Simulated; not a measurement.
# Nb4Cr4N4, PBE: a self-consistent calculation at fixed positions

Program: an electronic-structure code (development build), plane waves with its own PAW datasets. The cell is strained, with displaced atoms. It was generated, and needn't be a real material.

## Input

Lengths are in Å, energies in eV and positions fractional. Keys for the starting density, mixing and convergence are left out.

```yaml
crystal:
  lattice:
    - [4.183618, -0.015279, 0.000776]
    - [-0.015279, 4.194044, 0.005806]
    - [0.001334, 0.009978, 7.206844]
  atoms:
    - { symbol: Nb, position: [0.005202, 0.513895, 0.683018] }
    - { symbol: Nb, position: [0.510026, 0.995654, 0.671621] }
    - { symbol: Nb, position: [0.002839, 0.977441, 0.324961] }
    - { symbol: Nb, position: [0.518402, 0.495618, 0.323148] }
    - { symbol: Cr, position: [0.008754, 0.004318, 0.910812] }
    - { symbol: Cr, position: [0.498671, 0.487892, 0.92779] }
    - { symbol: Cr, position: [0.004403, 0.508052, 0.096627] }
    - { symbol: Cr, position: [0.502929, 0.996918, 0.074295] }
    - { symbol: "N", position: [0.012579, 0.002757, 0.615194] }
    - { symbol: "N", position: [0.471585, 0.493809, 0.634967] }
    - { symbol: "N", position: [0.98304, 0.517513, 0.386405] }
    - { symbol: "N", position: [0.498691, 0.022193, 0.370358] }
kpoints:
  mp_grid: { grid: [4, 4, 3], shift: [0.0, 0.0, 0.5] }
magnetization:
  spin_polarized: false
scf:
  occupations: { method: fermi_dirac }
  lower_state_search: "off"
hamiltonian:
  pseudopotentials: { kind: paw }
  xc: pbe
basis:
  ecutwfc: 420
```

## Result

- Free energy: -33263.4697 eV per cell, -2771.9558 eV per atom (its zero depends on the PAW datasets)
- Energy extrapolated to zero smearing: -33263.3933 eV per cell
- Valence electrons: 128
- k-points at the start of the run: 26
- Spin: not polarised

Electrons near each atom are the smooth valence density's integral over a sphere (radii in Å: Nb 1.40, Cr 1.40, N 1.02). The spheres may overlap, only waves up to 11 Å⁻¹ are summed, and the values aren't ionic charges.

| Atom | Electrons |
|---|---|
| Nb 1 | 12.06 |
| Nb 2 | 11.98 |
| Nb 3 | 12.11 |
| Nb 4 | 12.06 |
| Cr 5 | 14.05 |
| Cr 6 | 14.10 |
| Cr 7 | 14.10 |
| Cr 8 | 14.10 |
| N 9 | 5.19 |
| N 10 | 5.19 |
| N 11 | 5.24 |
| N 12 | 5.19 |

Long-wave Fourier components of the smooth valence density, as the integral over the cell of the density times exp(-iG·r), in electrons:

| h k l | d, Å | Re | Im |
|---|---|---|---|
| 0 0 1 | 7.207 | 11.3 | -0.44 |
| 0 1 0 | 4.194 | -0.04 | 1.37 |
| 1 0 0 | 4.184 | 0.11 | -0.30 |
| 0 1 1 | 3.629 | 0.53 | 0.60 |
| 0 1 -1 | 3.620 | -1.33 | -2.51 |
| 1 0 1 | 3.619 | 0.20 | -0.76 |
| 1 0 -1 | 3.618 | -3.29 | -0.68 |
| 0 0 2 | 3.603 | 1.73 | -0.34 |
| 1 -1 0 | 2.973 | -0.05 | -3.58 |
| 1 1 0 | 2.951 | -0.12 | 2.92 |
| 1 -1 -1 | 2.750 | 2.70 | -3.61 |
| 1 -1 1 | 2.747 | -2.20 | 5.18 |
| 0 1 2 | 2.737 | 2.78 | 0.65 |
| 1 1 1 | 2.733 | 0.07 | 3.95 |

This state isn't known to be the ground state. Spin polarisation was switched off, and a magnetic state may lie much lower.
